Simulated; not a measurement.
# Se4S4Hg6, revPBE: a self-consistent calculation at fixed positions

Program: an electronic-structure code (development build), plane waves with its own PAW datasets. The cell is a known structure type with other elements put in, then strained and with its atoms displaced. It was generated, and needn't be a real material.

## Input

Lengths are in Å, energies in eV and positions fractional. Keys for the starting density, mixing and convergence are left out.

```yaml
crystal:
  lattice:
    - [-4.330081, 4.182016, 4.131008]
    - [4.503407, -4.260158, 4.382477]
    - [4.49967, 4.429747, -4.209151]
  atoms:
    - { symbol: Se, position: [0.551834, 0.553837, 0.562203] }
    - { symbol: Se, position: [0.466845, 0.002639, 0.946674] }
    - { symbol: Se, position: [0.966622, 0.493487, 0.967539] }
    - { symbol: Se, position: [0.001577, 0.930354, 0.48977] }
    - { symbol: S, position: [0.018702, 0.005713, 0.013603] }
    - { symbol: S, position: [0.507952, 0.98372, 0.467855] }
    - { symbol: S, position: [0.464328, 0.488109, 0.996253] }
    - { symbol: S, position: [0.023198, 0.472428, 0.532246] }
    - { symbol: Hg, position: [0.26012, 0.572203, 0.339743] }
    - { symbol: Hg, position: [0.776841, 0.963104, 0.228968] }
    - { symbol: Hg, position: [0.292769, 0.270429, 0.580826] }
    - { symbol: Hg, position: [0.203634, 0.756025, 0.961764] }
    - { symbol: Hg, position: [0.536843, 0.278878, 0.232363] }
    - { symbol: Hg, position: [0.884341, 0.147456, 0.725984] }
kpoints:
  mp_grid: { grid: [3, 3, 3], shift: [0.5, 0.0, 0.0] }
magnetization:
  spin_polarized: false
scf:
  occupations: { method: fermi_dirac, width: 0.0483 }
  lower_state_search: "off"
hamiltonian:
  pseudopotentials: { kind: paw }
  xc: revpbe
basis:
  ecutwfc: 420
```

## Result

- Free energy: -108447.2040 eV per cell, -7746.2289 eV per atom (its zero depends on the PAW datasets)
- Energy extrapolated to zero smearing: -108447.1475 eV per cell
- Valence electrons: 208
- k-points at the start of the run: 14
- Spin: not polarised

Electrons near each atom are the smooth valence density's integral over a sphere (radii in Å: Se 1.40, S 1.32, Hg 1.40). The spheres may overlap, only waves up to 11 Å⁻¹ are summed, and the values aren't ionic charges.

| Atom | Electrons |
|---|---|
| Se 1 | 15.21 |
| Se 2 | 15.45 |
| Se 3 | 15.44 |
| Se 4 | 15.30 |
| S 5 | 5.12 |
| S 6 | 5.26 |
| S 7 | 5.09 |
| S 8 | 5.14 |
| Hg 9 | 18.70 |
| Hg 10 | 18.69 |
| Hg 11 | 18.73 |
| Hg 12 | 19.08 |
| Hg 13 | 18.68 |
| Hg 14 | 18.73 |

Long-wave Fourier components of the smooth valence density, as its integral over the cell times exp(-iG·r), in electrons:

| h k l | d, Å | Re | Im |
|---|---|---|---|
| 0 0 1 | 6.343 | -5.90 | -7.86 |
| 0 1 0 | 6.308 | 6.65 | -10.5 |
| 0 1 -1 | 6.110 | -0.23 | 15.0 |
| 1 -1 0 | 6.099 | -1.92 | 15.2 |
| 1 0 -1 | 6.060 | -0.88 | -16.8 |
| 1 0 0 | 5.992 | -0.95 | -15.9 |
| 1 -1 -1 | 4.496 | -55.4 | -13.8 |
| 1 -1 1 | 4.303 | -57.5 | -14.1 |
| 1 1 -1 | 4.254 | -53.3 | -3.30 |
| 0 1 1 | 3.696 | 17.0 | 16.1 |
| 1 -2 0 | 3.623 | 12.5 | 23.0 |
| 1 0 -2 | 3.619 | -9.11 | -44.6 |
| 0 1 -2 | 3.577 | 14.6 | 31.7 |
| 1 0 1 | 3.576 | 8.49 | 19.1 |

This state isn't known to be the ground state.
